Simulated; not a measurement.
# Ni4LaZn, r2SCAN: a self-consistent calculation at fixed positions

Program: an electronic-structure code (development build), plane waves with its own PAW datasets. The cell is a known structure type with other elements put in, at an estimated volume. It was generated, and needn't be a real material.

## Input

Lengths are in Å, energies in eV and positions fractional. Keys for the starting density, mixing and convergence are left out.

```yaml
crystal:
  lattice:
    - [0.0, 3.608577, 3.608577]
    - [3.608577, 0.0, 3.608577]
    - [3.608577, 3.608577, 0.0]
  atoms:
    - { symbol: Ni, position: [0.625, 0.625, 0.625] }
    - { symbol: Ni, position: [0.125, 0.625, 0.625] }
    - { symbol: Ni, position: [0.625, 0.625, 0.125] }
    - { symbol: Ni, position: [0.625, 0.125, 0.625] }
    - { symbol: La, position: [0.0, 0.0, 0.0] }
    - { symbol: Zn, position: [0.25, 0.25, 0.25] }
kpoints:
  mp_grid: { grid: [4, 4, 4], shift: [0.0, 0.0, 0.0] }
magnetization:
  spin_polarized: false
scf:
  occupations: { method: fermi_dirac }
  lower_state_search: "off"
hamiltonian:
  pseudopotentials: { kind: paw }
  xc: r2scan
basis:
  ecutwfc: 500
```

## Result

- Free energy: -32972.6774 eV per cell, -5495.4462 eV per atom (its zero depends on the PAW datasets)
- Energy extrapolated to zero smearing: -32972.6175 eV per cell
- Valence electrons: 95
- k-points at the start of the run: 8
- Spin: not polarised

Electrons near each atom are the smooth valence density's integral over a sphere (radii in Å: Ni 1.38, La 1.40, Zn 1.40). The spheres may overlap, only waves up to 11 Å⁻¹ are summed, and the values aren't ionic charges.

| Atom | Electrons |
|---|---|
| Ni 1 | 17.62 |
| Ni 2 | 17.62 |
| Ni 3 | 17.62 |
| Ni 4 | 17.62 |
| La 5 | 8.34 |
| Zn 6 | 11.06 |

Long-wave Fourier components of the smooth valence density, as the integral over the cell of the density times exp(-iG·r), in electrons:

| h k l | d, Å | Re | Im |
|---|---|---|---|
| 0 0 1 | 4.167 | -15.6 | 12.1 |
| 0 1 0 | 4.167 | -15.6 | 12.1 |
| 1 0 0 | 4.167 | -15.6 | 12.1 |
| 1 1 1 | 4.167 | -15.6 | -12.1 |
| 0 1 1 | 3.609 | -3.99 | 0.00 |
| 1 0 1 | 3.609 | -3.99 | 0.00 |
| 1 1 0 | 3.609 | -3.99 | 0.00 |
| 0 1 -1 | 2.552 | 10.5 | 0.00 |
| 1 0 -1 | 2.552 | 10.5 | 0.00 |
| 1 1 2 | 2.552 | 10.5 | 0.00 |
| 1 2 1 | 2.552 | 10.5 | 0.00 |
| 1 -1 0 | 2.552 | 10.5 | 0.00 |
| 2 1 1 | 2.552 | 10.5 | 0.00 |
| 0 1 2 | 2.176 | 17.8 | 22.7 |

This state isn't known to be the ground state. Spin polarisation was switched off, and a magnetic state may lie much lower.
